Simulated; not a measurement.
# Sn4Tb2Ge2NiN2Ca3, PBE: a self-consistent calculation at fixed positions

Program: an electronic-structure code (development build), plane waves with its own PAW datasets. The cell is a stack of two films. It was generated, and needn't be a real material.

## Input

Lengths are in Å, energies in eV and positions fractional. Keys for the starting density, mixing and convergence are left out.

```yaml
crystal:
  lattice:
    - [4.572453, 0.007373, 0.042066]
    - [0.007373, 4.625456, 0.02182]
    - [0.140256, 0.072751, 15.244595]
  atoms:
    - { symbol: Sn, position: [0.874694, 0.566713, 0.061057] }
    - { symbol: Sn, position: [0.389879, 0.085019, 0.065716] }
    - { symbol: Sn, position: [0.880416, 0.568531, 0.248726] }
    - { symbol: Sn, position: [0.3853, 0.08042, 0.245648] }
    - { symbol: Tb, position: [0.369568, 0.554895, 0.57947] }
    - { symbol: Tb, position: [0.859242, 0.072977, 0.401125] }
    - { symbol: Ge, position: [0.37584, 0.549576, 0.378343] }
    - { symbol: Ge, position: [0.876981, 0.057257, 0.612445] }
    - { symbol: Ni, position: [0.892523, 0.080495, 0.150297] }
    - { symbol: "N", position: [0.544442, 0.821325, 0.767849] }
    - { symbol: "N", position: [0.039633, 0.293926, 0.921566] }
    - { symbol: Ca, position: [0.535097, 0.805531, 0.92481] }
    - { symbol: Ca, position: [0.039227, 0.829242, 0.769415] }
    - { symbol: Ca, position: [0.555187, 0.311325, 0.774636] }
kpoints:
  mp_grid: { grid: [4, 4, 2], shift: [0.5, 0.0, 0.0] }
magnetization:
  spin_polarized: false
scf:
  occupations: { method: fermi_dirac }
  lower_state_search: "off"
hamiltonian:
  pseudopotentials: { kind: paw }
  xc: pbe
basis:
  ecutwfc: 420
```

## Result

- Free energy: -64623.3217 eV per cell, -4615.9515 eV per atom (its zero depends on the PAW datasets)
- Energy extrapolated to zero smearing: -64622.3896 eV per cell
- Valence electrons: 180
- k-points at the start of the run: 16
- Spin: not polarised

Electrons near each atom are the smooth valence density's integral over a sphere (radii in Å: Sn 1.40, Tb 1.40, Ge 1.40, Ni 1.38, N 1.02, Ca 1.40). The spheres may overlap, only waves up to 11 Å⁻¹ are summed, and the values aren't ionic charges.

| Atom | Electrons |
|---|---|
| Sn 1 | 12.30 |
| Sn 2 | 12.41 |
| Sn 3 | 12.32 |
| Sn 4 | 12.36 |
| Tb 5 | 16.77 |
| Tb 6 | 16.83 |
| Ge 7 | 12.80 |
| Ge 8 | 12.79 |
| Ni 9 | 17.75 |
| N 10 | 4.78 |
| N 11 | 4.37 |
| Ca 12 | 8.66 |
| Ca 13 | 8.72 |
| Ca 14 | 8.66 |

Long-wave Fourier components of the smooth valence density, as its integral over the cell times exp(-iG·r), in electrons:

| h k l | d, Å | Re | Im |
|---|---|---|---|
| 0 0 1 | 15.242 | 0.54 | -23.9 |
| 0 0 2 | 7.621 | -9.33 | -16.2 |
| 0 0 3 | 5.081 | 3.18 | -7.91 |
| 0 1 0 | 4.625 | 16.4 | -5.19 |
| 1 0 0 | 4.572 | 3.77 | 14.1 |
| 0 1 1 | 4.438 | -3.17 | -8.48 |
| 0 1 -1 | 4.414 | 23.4 | 5.74 |
| 1 0 1 | 4.401 | 10.9 | -6.49 |
| 1 0 -1 | 4.357 | -3.01 | 20.5 |
| 0 1 2 | 3.971 | -16.1 | -9.22 |
| 1 0 2 | 3.953 | 1.78 | -18.1 |
| 0 1 -2 | 3.938 | -0.31 | 10.3 |
| 1 0 -2 | 3.889 | -8.06 | 8.05 |
| 0 0 4 | 3.811 | -19.3 | -14.6 |

This state isn't known to be the ground state.
